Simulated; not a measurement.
# Cu6Te6, PBE: a self-consistent calculation at fixed positions

Program: an electronic-structure code (development build), plane waves with its own PAW datasets. The cell is a known structure type with other elements put in, then strained and with its atoms displaced. It was generated, and needn't be a real material.

## Input

Lengths are in Å, energies in eV and positions fractional. Keys for the starting density, mixing and convergence are left out.

```yaml
crystal:
  lattice:
    - [0.07114, 4.295906, -0.014064]
    - [8.109785, -2.012776, -0.079926]
    - [3.413917, 0.080959, -7.854837]
  atoms:
    - { symbol: Cu, position: [0.707916, 0.385806, 0.543042] }
    - { symbol: Cu, position: [0.311397, 0.61708, 0.448929] }
    - { symbol: Te, position: [0.538544, 0.0406, 0.770039] }
    - { symbol: Te, position: [0.483306, 0.960929, 0.229585] }
    - { symbol: Te, position: [0.183332, 0.401687, 0.300618] }
    - { symbol: Te, position: [0.794351, 0.598026, 0.700853] }
    - { symbol: Cu, position: [0.067926, 0.128438, 0.586563] }
    - { symbol: Cu, position: [0.928253, 0.875926, 0.407034] }
    - { symbol: Te, position: [0.126935, 0.27273, 0.950004] }
    - { symbol: Te, position: [0.863677, 0.726989, 0.048189] }
    - { symbol: Cu, position: [0.589608, 0.18007, 0.377343] }
    - { symbol: Cu, position: [0.418254, 0.818272, 0.640025] }
kpoints:
  mp_grid: { grid: [4, 3, 3], shift: [0.5, 0.0, 0.5] }
magnetization:
  spin_polarized: false
scf:
  occupations: { method: fermi_dirac }
  lower_state_search: "off"
hamiltonian:
  pseudopotentials: { kind: paw }
  xc: pbe
basis:
  ecutwfc: 420
```

## Result

- Free energy: -81628.4824 eV per cell, -6802.3735 eV per atom (its zero depends on the PAW datasets)
- Energy extrapolated to zero smearing: -81628.3448 eV per cell
- Valence electrons: 210
- k-points at the start of the run: 18
- Spin: not polarised

Electrons near each atom are the smooth valence density's integral over a sphere (radii in Å: Cu 1.40, Te 1.40). The spheres may overlap, only waves up to 11 Å⁻¹ are summed, and the values aren't ionic charges.

| Atom | Electrons |
|---|---|
| Cu 1 | 18.45 |
| Cu 2 | 18.41 |
| Te 3 | 14.16 |
| Te 4 | 14.16 |
| Te 5 | 14.12 |
| Te 6 | 14.09 |
| Cu 7 | 18.57 |
| Cu 8 | 18.52 |
| Te 9 | 13.90 |
| Te 10 | 13.92 |
| Cu 11 | 18.49 |
| Cu 12 | 18.47 |

Long-wave Fourier components of the smooth valence density, as its integral over the cell times exp(-iG·r), in electrons:

| h k l | d, Å | Re | Im |
|---|---|---|---|
| 0 0 1 | 7.818 | -67.4 | 0.05 |
| 0 1 0 | 7.434 | 13.8 | -0.18 |
| 0 1 1 | 6.999 | -2.46 | 2.19 |
| 0 1 -1 | 4.540 | 3.45 | 1.45 |
| 0 1 2 | 4.247 | -1.60 | -4.63 |
| 1 0 0 | 4.156 | -8.03 | 4.31 |
| 1 -1 0 | 4.095 | -11.3 | 4.58 |
| 0 2 1 | 4.060 | 9.56 | -0.39 |
| 0 0 2 | 3.909 | 16.1 | 2.51 |
| 1 0 1 | 3.867 | 4.82 | -3.37 |
| 1 -1 -1 | 3.798 | 7.05 | -0.54 |
| 0 2 0 | 3.717 | -11.8 | -0.47 |
| 1 0 -1 | 3.500 | 20.1 | 0.25 |
| 0 2 2 | 3.499 | -35.6 | -2.22 |

This state isn't known to be the ground state.
